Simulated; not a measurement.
# Sb2Te4Sn, PBE: a self-consistent calculation at fixed positions

Program: an electronic-structure code (development build), plane waves with its own PAW datasets. The cell is a slab in vacuum. It was generated, and needn't be a real material.

## Input

Lengths are in Å, energies in eV and positions fractional. Keys for the starting density, mixing and convergence are left out.

```yaml
crystal:
  lattice:
    - [4.304345, 0.0, 0.0]
    - [2.185398, -3.702684, 0.0]
    - [0.0, 0.0, 25.884559]
  atoms:
    - { symbol: Sb, position: [0.575768, 0.641898, 0.034262] }
    - { symbol: Sb, position: [0.597815, 0.622713, 0.242992] }
    - { symbol: Te, position: [0.952686, 0.932786, 0.116534] }
    - { symbol: Te, position: [0.216967, 0.340205, 0.180522] }
    - { symbol: Sn, position: [0.160512, 0.424948, 0.402421] }
    - { symbol: Te, position: [0.920068, 0.072343, 0.330409] }
    - { symbol: Te, position: [0.49135, 0.79365, 0.482502] }
kpoints:
  mp_grid: { grid: [5, 5, 1], shift: [0.5, 0.0, 0.0] }
magnetization:
  spin_polarized: false
scf:
  occupations: { method: fermi_dirac }
  lower_state_search: "off"
hamiltonian:
  pseudopotentials: { kind: paw }
  xc: pbe
basis:
  ecutwfc: 420
```

## Result

- Free energy: -46911.3854 eV per cell, -6701.6265 eV per atom (its zero depends on the PAW datasets)
- Energy extrapolated to zero smearing: -46911.3129 eV per cell
- Valence electrons: 108
- k-points at the start of the run: 13
- Spin: not polarised

Electrons near each atom are the smooth valence density's integral over a sphere (radii in Å: Sb 1.40, Te 1.40, Sn 1.40). The spheres may overlap, only waves up to 11 Å⁻¹ are summed, and the values aren't ionic charges.

| Atom | Electrons |
|---|---|
| Sb 1 | 12.82 |
| Sb 2 | 12.99 |
| Te 3 | 14.04 |
| Te 4 | 14.17 |
| Sn 5 | 12.04 |
| Te 6 | 14.05 |
| Te 7 | 13.93 |

Long-wave Fourier components of the smooth valence density, as its integral over the cell times exp(-iG·r), in electrons:

| h k l | d, Å | Re | Im |
|---|---|---|---|
| 0 0 1 | 25.885 | -1.14 | -66.6 |
| 0 0 2 | 12.942 | 1.92 | -5.35 |
| 0 0 3 | 8.628 | -9.52 | -19.2 |
| 0 0 4 | 6.471 | 2.53 | 4.15 |
| 0 0 5 | 5.177 | 0.24 | -5.76 |
| 0 0 6 | 4.314 | 11.4 | -4.84 |
| 1 1 0 | 3.736 | 2.37 | -14.5 |
| 1 0 0 | 3.707 | -1.12 | -0.24 |
| 0 1 0 | 3.703 | -5.21 | 11.8 |
| 0 0 7 | 3.698 | -7.28 | -10.6 |
| 1 1 1 | 3.697 | 5.74 | -0.02 |
| 1 1 -1 | 3.697 | 9.46 | 6.36 |
| 1 0 1 | 3.669 | 0.83 | -1.49 |
| 1 0 -1 | 3.669 | 2.23 | 16.0 |

This state isn't known to be the ground state.
